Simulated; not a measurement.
# V2Mg2O8Li2, RPBE +U: a self-consistent calculation at fixed positions

Program: an electronic-structure code (development build), plane waves with its own PAW datasets. The cell is a known structure type with other elements put in, at an estimated volume. It was generated, and needn't be a real material.

## Input

Lengths are in Å, energies in eV and positions fractional. Keys for the starting density, mixing and convergence are left out.

```yaml
crystal:
  lattice:
    - [2.84727251, 4.35683334, 0.0]
    - [2.84727251, -4.35683334, 0.0]
    - [0.0, 0.0, -6.31152237]
  atoms:
    - { symbol: V, position: [0.851, 0.149, 0.75], spin: 2.0 }
    - { symbol: V, position: [0.149, 0.851, 0.25], spin: 2.0 }
    - { symbol: Mg, position: [0.5, 0.5, 0.0] }
    - { symbol: Mg, position: [0.5, 0.5, 0.5] }
    - { symbol: O, position: [0.7335, 0.7717, 0.75] }
    - { symbol: O, position: [0.2665, 0.2283, 0.25] }
    - { symbol: O, position: [0.7717, 0.7335, 0.25] }
    - { symbol: O, position: [0.2283, 0.2665, 0.75] }
    - { symbol: O, position: [0.2584, 0.7416, 0.4686] }
    - { symbol: O, position: [0.7416, 0.2584, 0.9686] }
    - { symbol: O, position: [0.7416, 0.2584, 0.5314] }
    - { symbol: O, position: [0.2584, 0.7416, 0.0314] }
    - { symbol: Li, position: [0.1641, 0.8359, 0.75] }
    - { symbol: Li, position: [0.8359, 0.1641, 0.25] }
kpoints:
  mp_grid: { grid: [4, 4, 3], shift: [0.5, 0.5, 0.5] }
magnetization:
  spin_polarized: true
scf:
  occupations: { method: fermi_dirac }
  lower_state_search: "off"
hamiltonian:
  pseudopotentials: { kind: paw }
  xc: rpbe
  hubbard: { projectors: atomic, sites: [{ species: V, l: d, u_eff: 2.04 }] }
basis:
  ecutwfc: 420
```

## Result

- Free energy: -14661.7434 eV per cell, -1047.2674 eV per atom (its zero depends on the PAW datasets)
- Energy extrapolated to zero smearing: -14661.7434 eV per cell
- Valence electrons: 100
- k-points at the start of the run: 12
- Spin: collinear, with every site's spin moment under 0.01 μB

Electrons near each atom are the smooth valence density's integral over a sphere (radii in Å: V 1.40, Mg 1.40, O 0.95, Li 1.40). The spheres may overlap, only waves up to 11 Å⁻¹ are summed, and the values aren't ionic charges.

| Atom | Electrons |
|---|---|
| V 1 | 14.51 |
| V 2 | 14.51 |
| Mg 3 | 9.36 |
| Mg 4 | 9.36 |
| O 5 | 5.73 |
| O 6 | 5.73 |
| O 7 | 5.73 |
| O 8 | 5.73 |
| O 9 | 5.77 |
| O 10 | 5.77 |
| O 11 | 5.77 |
| O 12 | 5.77 |
| Li 13 | 3.28 |
| Li 14 | 3.28 |

Long-wave Fourier components of the smooth valence density, as its integral over the cell times exp(-iG·r), in electrons:

| h k l | d, Å | Re | Im |
|---|---|---|---|
| 0 1 0 | 4.767 | -2.75 | 0.00 |
| 1 0 0 | 4.767 | -2.75 | 0.00 |
| 1 -1 0 | 4.357 | 7.79 | 0.00 |
| 0 1 1 | 3.804 | 15.6 | 0.00 |
| 0 1 -1 | 3.804 | -15.6 | 0.00 |
| 1 0 1 | 3.804 | -15.6 | 0.00 |
| 1 0 -1 | 3.804 | 15.6 | 0.00 |
| 1 -1 1 | 3.586 | -18.1 | 0.00 |
| 1 -1 -1 | 3.586 | 18.1 | 0.00 |
| 0 0 2 | 3.156 | -7.64 | 0.00 |
| 1 1 0 | 2.847 | 33.1 | 0.00 |
| 0 1 2 | 2.631 | -25.1 | 0.00 |
| 0 1 -2 | 2.631 | -25.1 | 0.00 |
| 1 0 2 | 2.631 | -25.1 | 0.00 |

This state isn't known to be the ground state.
